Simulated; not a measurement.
# F3La, a composed functional: a self-consistent calculation at fixed positions

Program: an electronic-structure code (development build), plane waves with its own PAW datasets. The cell is disordered. It was generated, and needn't be a real material.

## Input

Lengths are in Å, energies in eV and positions fractional. Keys for the starting density, mixing and convergence are left out.

```yaml
crystal:
  lattice:
    - [3.521637, 0.112745, -0.053043]
    - [-0.415066, 3.45086, 0.317009]
    - [0.32048, -0.434844, 3.942013]
  atoms:
    - { symbol: F, position: [0.761547, 0.21722, 0.774935] }
    - { symbol: F, position: [0.857782, 0.795081, 0.810567] }
    - { symbol: La, position: [0.397679, 0.406542, 0.299971] }
    - { symbol: F, position: [0.299354, 0.812842, 0.815232] }
kpoints:
  mp_grid: { grid: [5, 5, 5], shift: [0.0, 0.5, 0.0] }
magnetization:
  spin_polarized: false
scf:
  occupations: { method: gaussian, width: 0.0454 }
  lower_state_search: "off"
hamiltonian:
  pseudopotentials: { kind: paw }
  xc: { exchange: slater, correlation: lyp }
basis:
  ecutwfc: 420
```

## Result

- Free energy: -8357.4947 eV per cell, -2089.3737 eV per atom (its zero depends on the PAW datasets)
- Energy extrapolated to zero smearing: -8357.4922 eV per cell
- Valence electrons: 32
- k-points at the start of the run: 63
- Spin: not polarised

Electrons near each atom are the smooth valence density's integral over a sphere (radii in Å: F 0.96, La 1.40). The spheres may overlap, only waves up to 11 Å⁻¹ are summed, and the values aren't ionic charges.

| Atom | Electrons |
|---|---|
| F 1 | 6.77 |
| F 2 | 6.83 |
| La 3 | 8.23 |
| F 4 | 6.78 |

Long-wave Fourier components of the smooth valence density, as its integral over the cell times exp(-iG·r), in electrons:

| h k l | d, Å | Re | Im |
|---|---|---|---|
| 0 0 1 | 3.970 | 3.77 | 11.5 |
| 1 0 0 | 3.504 | -1.86 | 1.78 |
| 0 1 0 | 3.476 | 0.78 | 2.46 |
| 1 0 1 | 2.709 | -4.72 | 5.30 |
| 0 1 -1 | 2.644 | 7.71 | -3.07 |
| 0 1 1 | 2.587 | -3.17 | 9.64 |
| 1 -1 0 | 2.583 | -2.20 | -0.81 |
| 1 0 -1 | 2.552 | 7.04 | -3.14 |
| 1 1 0 | 2.367 | 6.26 | 3.60 |
| 1 -1 1 | 2.228 | -0.68 | -6.98 |
| 1 -1 -1 | 2.107 | -2.15 | 5.24 |
| 1 1 1 | 2.056 | 1.11 | 3.94 |
| 1 1 -1 | 2.011 | 0.63 | -4.27 |
| 0 0 2 | 1.985 | -10.3 | 7.52 |

This state isn't known to be the ground state.
